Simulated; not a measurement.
# Th4Te2N4, PBE: a self-consistent calculation at fixed positions

Program: an electronic-structure code (development build), plane waves with its own PAW datasets. The cell is strained, with displaced atoms. It was generated, and needn't be a real material.

## Input

Lengths are in Å, energies in eV and positions fractional. Keys for the starting density, mixing and convergence are left out.

```yaml
crystal:
  lattice:
    - [-2.264867, 2.135251, 6.757392]
    - [4.216403, -0.011529, -0.09494]
    - [-0.023058, 8.312955, 0.064486]
  atoms:
    - { symbol: Th, position: [0.677921, 0.35264, 0.332776] }
    - { symbol: Th, position: [0.707766, 0.39064, 0.826439] }
    - { symbol: Th, position: [0.323385, 0.646915, 0.173798] }
    - { symbol: Th, position: [0.316506, 0.687727, 0.66505] }
    - { symbol: Te, position: [0.997755, 0.016072, 0.008247] }
    - { symbol: Te, position: [0.98714, 0.976919, 0.505261] }
    - { symbol: "N", position: [0.501109, 0.767234, 0.880741] }
    - { symbol: "N", position: [0.500294, 0.726507, 0.372078] }
    - { symbol: "N", position: [0.514791, 0.273282, 0.612023] }
    - { symbol: "N", position: [0.480119, 0.241748, 0.14658] }
kpoints:
  mp_grid: { grid: [3, 5, 3], shift: [0.5, 0.0, 0.5] }
magnetization:
  spin_polarized: false
scf:
  occupations: { method: fermi_dirac }
  lower_state_search: "off"
hamiltonian:
  pseudopotentials: { kind: paw }
  xc: pbe
basis:
  ecutwfc: 420
```

## Result

- Free energy: -68447.0650 eV per cell, -6844.7065 eV per atom (its zero depends on the PAW datasets)
- Energy extrapolated to zero smearing: -68447.0647 eV per cell
- Valence electrons: 100
- k-points at the start of the run: 23
- Spin: not polarised

Electrons near each atom are the smooth valence density's integral over a sphere (radii in Å: Th 1.40, Te 1.40, N 1.02). The spheres may overlap, only waves up to 11 Å⁻¹ are summed, and the values aren't ionic charges.

| Atom | Electrons |
|---|---|
| Th 1 | 8.69 |
| Th 2 | 8.45 |
| Th 3 | 8.67 |
| Th 4 | 8.53 |
| Te 5 | 14.16 |
| Te 6 | 14.17 |
| N 7 | 4.81 |
| N 8 | 4.92 |
| N 9 | 4.88 |
| N 10 | 4.89 |

Long-wave Fourier components of the smooth valence density, as its integral over the cell times exp(-iG·r), in electrons:

| h k l | d, Å | Re | Im |
|---|---|---|---|
| 0 0 1 | 7.904 | -1.40 | -1.32 |
| 1 0 0 | 6.688 | -5.20 | 1.74 |
| 1 0 1 | 6.127 | -0.07 | 1.15 |
| 1 0 -1 | 4.468 | 2.57 | -3.12 |
| 1 -1 0 | 4.071 | 12.0 | -0.60 |
| 1 0 2 | 3.986 | 9.74 | -0.47 |
| 0 1 0 | 3.968 | 8.44 | 2.23 |
| 0 0 2 | 3.952 | 10.1 | -1.85 |
| 1 -1 1 | 3.753 | 1.03 | 1.33 |
| 0 1 1 | 3.697 | -1.22 | -1.64 |
| 1 -1 -1 | 3.499 | -0.46 | 4.84 |
| 2 0 1 | 3.493 | -0.12 | -1.70 |
| 0 1 -1 | 3.412 | 2.29 | -2.09 |
| 2 0 0 | 3.344 | 22.8 | 3.32 |

This state isn't known to be the ground state.
